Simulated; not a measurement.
# Ti2S6K2, a composed functional +U: a self-consistent calculation at fixed positions

Program: an electronic-structure code (development build), plane waves with its own PAW datasets. The cell is disordered. It was generated, and needn't be a real material.

## Input

Lengths are in Å, energies in eV and positions fractional. Keys for the starting density, mixing and convergence are left out.

```yaml
crystal:
  lattice:
    - [6.372852, -0.435564, -0.416544]
    - [0.195296, 5.855532, 0.491316]
    - [0.496554, -0.161556, 6.921231]
  atoms:
    - { symbol: Ti, position: [0.56574, 0.655132, 0.907357] }
    - { symbol: Ti, position: [0.356303, 0.046501, 0.633606] }
    - { symbol: S, position: [0.430776, 0.357559, 0.287895] }
    - { symbol: S, position: [0.246095, 0.161855, 0.020255] }
    - { symbol: S, position: [0.631896, 0.131916, 0.967906] }
    - { symbol: S, position: [0.212135, 0.498456, 0.553336] }
    - { symbol: S, position: [0.901962, 0.405225, 0.76848] }
    - { symbol: S, position: [0.947123, 0.988118, 0.806498] }
    - { symbol: K, position: [0.837316, 0.115336, 0.384214] }
    - { symbol: K, position: [0.073218, 0.645893, 0.130359] }
kpoints:
  mp_grid: { grid: [3, 3, 3], shift: [0.0, 0.0, 0.5] }
magnetization:
  spin_polarized: false
scf:
  occupations: { method: fermi_dirac }
  lower_state_search: "off"
hamiltonian:
  pseudopotentials: { kind: paw }
  xc: { exchange: r2scan, correlation: pbe }
  hubbard:
    projectors: all-electron-ortho-atomic
    sites: [{ species: Ti, l: d, u_eff: 1.35 }]
basis:
  ecutwfc: 500
```

## Result

- Free energy: -13524.9070 eV per cell, -1352.4907 eV per atom (its zero depends on the PAW datasets)
- Energy extrapolated to zero smearing: -13524.8200 eV per cell
- Valence electrons: 78
- k-points at the start of the run: 14
- Spin: not polarised

Electrons near each atom are the smooth valence density's integral over a sphere (radii in Å: Ti 1.40, S 1.32, K 1.40). The spheres may overlap, only waves up to 11 Å⁻¹ are summed, and the values aren't ionic charges.

| Atom | Electrons |
|---|---|
| Ti 1 | 10.29 |
| Ti 2 | 10.31 |
| S 3 | 5.23 |
| S 4 | 5.16 |
| S 5 | 5.21 |
| S 6 | 5.15 |
| S 7 | 5.20 |
| S 8 | 5.23 |
| K 9 | 7.85 |
| K 10 | 7.88 |

Eigenvalues of the Hubbard occupation matrices (for one spin):

- Ti 1 3d: 0.05 0.07 0.10 0.40 0.66
- Ti 2 3d: 0.07 0.09 0.11 0.44 0.56

Long-wave Fourier components of the smooth valence density, as its integral over the cell times exp(-iG·r), in electrons:

| h k l | d, Å | Re | Im |
|---|---|---|---|
| 0 0 1 | 6.927 | 7.78 | 10.1 |
| 1 0 0 | 6.396 | -2.89 | -4.71 |
| 0 1 0 | 5.863 | 3.67 | -7.58 |
| 1 0 1 | 4.724 | -3.10 | 0.84 |
| 1 0 -1 | 4.675 | -2.24 | 10.4 |
| 0 1 1 | 4.621 | -8.27 | 14.6 |
| 1 -1 0 | 4.412 | -0.74 | 0.96 |
| 0 1 -1 | 4.343 | -3.36 | 3.75 |
| 1 1 0 | 4.237 | -1.56 | 1.72 |
| 1 -1 -1 | 3.791 | 3.64 | -3.25 |
| 1 1 1 | 3.702 | 16.3 | -9.63 |
| 1 -1 1 | 3.656 | 6.96 | -0.07 |
| 1 1 -1 | 3.533 | -16.6 | 2.84 |
| 0 0 2 | 3.463 | 2.46 | 2.06 |

This state isn't known to be the ground state.
